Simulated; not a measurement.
# SnCl2, r2SCAN0: a self-consistent calculation at fixed positions

Program: an electronic-structure code (development build), plane waves with its own PAW datasets. The cell is a known structure type with other elements put in, at an estimated volume. It was generated, and needn't be a real material.

## Input

Lengths are in Å, energies in eV and positions fractional. Keys for the starting density, mixing and convergence are left out.

```yaml
crystal:
  lattice:
    - [3.807149, 0.0, 0.0]
    - [-1.903574, 3.297089, 0.0]
    - [0.0, 0.0, 6.12824]
  atoms:
    - { symbol: Sn, position: [0.0, 0.0, 0.0] }
    - { symbol: Cl, position: [0.3333, 0.6667, 0.249] }
    - { symbol: Cl, position: [0.6667, 0.3333, 0.751] }
kpoints:
  mp_grid: { grid: [3, 3, 2], shift: [0, 0, 0] }
magnetization:
  spin_polarized: false
scf:
  occupations: { method: fermi_dirac }
hamiltonian:
  pseudopotentials: { kind: paw }
  xc: r2scan0
basis:
  ecutwfc: 500
```

## Result

The hybrid ran on the mesh above. Its free energy and density were then corrected to a 6×6×3 mesh, by adding the change that an r2SCAN run showed between the two meshes.

- Free energy: -8207.6122 eV per cell, -2735.8707 eV per atom (its zero depends on the PAW datasets)
- Valence electrons: 28
- k-points at the start of the run: 8
- Spin: not polarised

Electrons near each atom are the smooth valence density's integral over a sphere (radii in Å: Sn 1.40, Cl 1.28). The spheres may overlap, only waves up to 11 Å⁻¹ are summed, and the values aren't ionic charges.

| Atom | Electrons |
|---|---|
| Sn 1 | 12.13 |
| Cl 2 | 6.29 |
| Cl 3 | 6.29 |

Long-wave Fourier components of the smooth valence density, as its integral over the cell times exp(-iG·r), in electrons:

| h k l | d, Å | Re | Im |
|---|---|---|---|
| 0 0 1 | 6.128 | 11.8 | 0.00 |
| 0 1 0 | 3.297 | 4.75 | 0.00 |
| 1 0 0 | 3.297 | 4.75 | 0.00 |
| 1 -1 0 | 3.297 | 4.75 | 0.00 |
| 0 0 2 | 3.064 | 1.07 | 0.00 |
| 0 1 1 | 2.904 | 13.7 | 0.00 |
| 0 1 -1 | 2.904 | 2.05 | 0.00 |
| 1 0 1 | 2.904 | 2.05 | 0.00 |
| 1 0 -1 | 2.904 | 13.7 | 0.00 |
| 1 -1 1 | 2.904 | 13.7 | 0.00 |
| 1 -1 -1 | 2.904 | 2.05 | 0.00 |
| 0 1 2 | 2.244 | 8.32 | 0.00 |
| 0 1 -2 | 2.244 | 7.93 | 0.00 |
| 1 0 2 | 2.244 | 7.93 | 0.00 |

This state isn't known to be the ground state.
